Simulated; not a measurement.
# I2Sb2Se4Mn2, r2SCAN: a self-consistent calculation at fixed positions

Program: an electronic-structure code (development build), plane waves with its own PAW datasets. The cell is disordered. It was generated, and needn't be a real material.

## Input

Lengths are in Å, energies in eV and positions fractional. Keys for the starting density, mixing and convergence are left out.

```yaml
crystal:
  lattice:
    - [6.344636, -0.189812, -0.731781]
    - [0.321647, 6.616001, -1.292718]
    - [0.768142, -0.641924, 7.157132]
  atoms:
    - { symbol: I, position: [0.853972, 0.536674, 0.734198] }
    - { symbol: I, position: [0.436611, 0.314262, 0.441404] }
    - { symbol: Sb, position: [0.212254, 0.771434, 0.548387] }
    - { symbol: Sb, position: [0.969279, 0.126401, 0.392933] }
    - { symbol: Se, position: [0.678989, 0.979678, 0.681086] }
    - { symbol: Se, position: [0.026856, 0.959729, 0.953574] }
    - { symbol: Se, position: [0.300734, 0.247366, 0.831246] }
    - { symbol: Se, position: [0.100387, 0.604715, 0.118348] }
    - { symbol: Mn, position: [0.710113, 0.333468, 0.070715] }
    - { symbol: Mn, position: [0.569552, 0.816603, 0.245835] }
  symmetry: { detect: false, time_reversal: true }
kpoints:
  mp_grid: { grid: [3, 3, 3], shift: [0.5, 0.0, 0.5] }
magnetization:
  spin_polarized: true
scf:
  occupations: { method: fermi_dirac }
  lower_state_search: "off"
hamiltonian:
  pseudopotentials: { kind: paw }
  xc: r2scan
total_charge: -1
basis:
  ecutwfc: 500
```

## Result

- Free energy: -57762.6797 eV per cell, -5776.2680 eV per atom (its zero depends on the PAW datasets)
- Energy extrapolated to zero smearing: -57762.5772 eV per cell
- Valence electrons: 159
- k-points at the start of the run: 14
- Spin: collinear
- Total spin moment of the cell: about 0.1 μB

Electrons near each atom are the smooth valence density's integral over a sphere (radii in Å: I 1.40, Sb 1.40, Se 1.40, Mn 1.40). The spheres may overlap, only waves up to 11 Å⁻¹ are summed, and the values aren't ionic charges. The spin moments are the program's own, from other spheres that don't overlap.

| Atom | Electrons | Spin moment, μB |
|---|---|---|
| I 1 | 15.10 | -0.01 |
| I 2 | 15.08 | 0.00 |
| Sb 3 | 12.86 | -0.12 |
| Sb 4 | 12.88 | -0.05 |
| Se 5 | 14.82 | 0.02 |
| Se 6 | 14.81 | 0.02 |
| Se 7 | 14.77 | 0.05 |
| Se 8 | 14.80 | 0.02 |
| Mn 9 | 13.57 | -4.65 |
| Mn 10 | 13.58 | 4.79 |

Long-wave Fourier components of the smooth valence density, as its integral over the cell times exp(-iG·r), in electrons:

| h k l | d, Å | Re | Im |
|---|---|---|---|
| 0 0 1 | 6.955 | -0.03 | 6.30 |
| 0 1 0 | 6.490 | 6.41 | -6.24 |
| 1 0 0 | 6.384 | 10.8 | 2.98 |
| 0 1 -1 | 5.558 | -13.9 | -5.88 |
| 1 0 1 | 4.717 | 15.3 | 10.8 |
| 1 0 -1 | 4.689 | 19.1 | -1.85 |
| 1 1 0 | 4.646 | 2.96 | 17.3 |
| 1 -1 0 | 4.462 | -1.57 | -9.61 |
| 1 1 -1 | 4.255 | 6.05 | 16.4 |
| 0 1 1 | 4.208 | -2.36 | 4.29 |
| 1 -1 1 | 4.131 | 16.2 | -6.60 |
| 1 1 1 | 3.563 | -5.19 | -20.0 |
| 0 1 -2 | 3.485 | -26.5 | -27.9 |
| 0 0 2 | 3.477 | 0.45 | -4.05 |

This state isn't known to be the ground state.
